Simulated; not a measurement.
# NiF6Ba, r2SCAN +U: a self-consistent calculation at fixed positions

Program: an electronic-structure code (development build), plane waves with its own PAW datasets. The cell is a known structure type with other elements put in, then strained and with its atoms displaced. It was generated, and needn't be a real material.

## Input

Lengths are in Å, energies in eV and positions fractional. Keys for the starting density, mixing and convergence are left out.

```yaml
crystal:
  lattice:
    - [4.998405, -0.088209, -0.041487]
    - [-0.712253, 4.877415, 0.093055]
    - [-0.652974, -0.597118, 4.890515]
  atoms:
    - { symbol: Ni, position: [0.996763, 0.000385, 0.000636], spin: 2.0 }
    - { symbol: F, position: [0.710542, 0.792134, 0.106283] }
    - { symbol: F, position: [0.092331, 0.7175, 0.792566] }
    - { symbol: F, position: [0.780554, 0.102518, 0.710212] }
    - { symbol: F, position: [0.274303, 0.218008, 0.889701] }
    - { symbol: F, position: [0.90171, 0.282211, 0.20897] }
    - { symbol: F, position: [0.210803, 0.903071, 0.27728] }
    - { symbol: Ba, position: [0.502267, 0.507666, 0.499762] }
kpoints:
  mp_grid: { grid: [4, 4, 4], shift: [0.0, 0.5, 0.5] }
magnetization:
  spin_polarized: true
scf:
  occupations: { method: fermi_dirac }
hamiltonian:
  pseudopotentials: { kind: paw }
  xc: r2scan
  hubbard: { projectors: atomic, sites: [{ species: Ni, l: d, u_eff: 6.25 }] }
basis:
  ecutwfc: 500
```

## Result

- Free energy: -16669.3893 eV per cell, -2083.6737 eV per atom (its zero depends on the PAW datasets)
- Energy extrapolated to zero smearing: -16669.3892 eV per cell
- Valence electrons: 70
- k-points at the start of the run: 32
- Spin: collinear
- Total spin moment of the cell: about 0.0 μB

Electrons near each atom are the smooth valence density's integral over a sphere (radii in Å: Ni 1.38, F 0.96, Ba 1.40). The spheres may overlap, only waves up to 11 Å⁻¹ are summed, and the values aren't ionic charges. The spin moments are the program's own, from other spheres that don't overlap.

| Atom | Electrons | Spin moment, μB |
|---|---|---|
| Ni 1 | 19.39 | 0.38 |
| F 2 | 6.71 | -0.05 |
| F 3 | 6.68 | -0.07 |
| F 4 | 6.69 | -0.06 |
| F 5 | 6.71 | -0.06 |
| F 6 | 6.68 | -0.07 |
| F 7 | 6.71 | -0.06 |
| Ba 8 | 7.25 | 0.00 |

Eigenvalues of the Hubbard occupation matrices (spin up; spin down):

- Ni 1 3d: 0.65 0.68 1.00 1.00 1.00; 0.46 0.48 1.00 1.00 1.00

Long-wave Fourier components of the smooth valence density, as its integral over the cell times exp(-iG·r), in electrons:

| h k l | d, Å | Re | Im |
|---|---|---|---|
| 0 0 1 | 4.895 | 20.1 | -0.05 |
| 1 0 0 | 4.875 | 20.3 | 0.57 |
| 0 1 0 | 4.838 | 20.3 | -0.03 |
| 1 -1 0 | 3.782 | 16.7 | 1.00 |
| 1 0 -1 | 3.753 | 16.8 | -0.28 |
| 0 1 -1 | 3.639 | 15.4 | 0.58 |
| 0 1 1 | 3.272 | 19.9 | -0.29 |
| 1 0 1 | 3.217 | 19.9 | -0.15 |
| 1 1 0 | 3.167 | 18.7 | 0.00 |
| 1 -1 -1 | 3.046 | 15.9 | 0.41 |
| 1 -1 1 | 2.942 | 16.6 | 0.40 |
| 1 1 -1 | 2.891 | 17.0 | 0.56 |
| 1 1 1 | 2.475 | -13.1 | -0.40 |
| 0 0 2 | 2.447 | -0.96 | -0.66 |

This state isn't known to be the ground state.
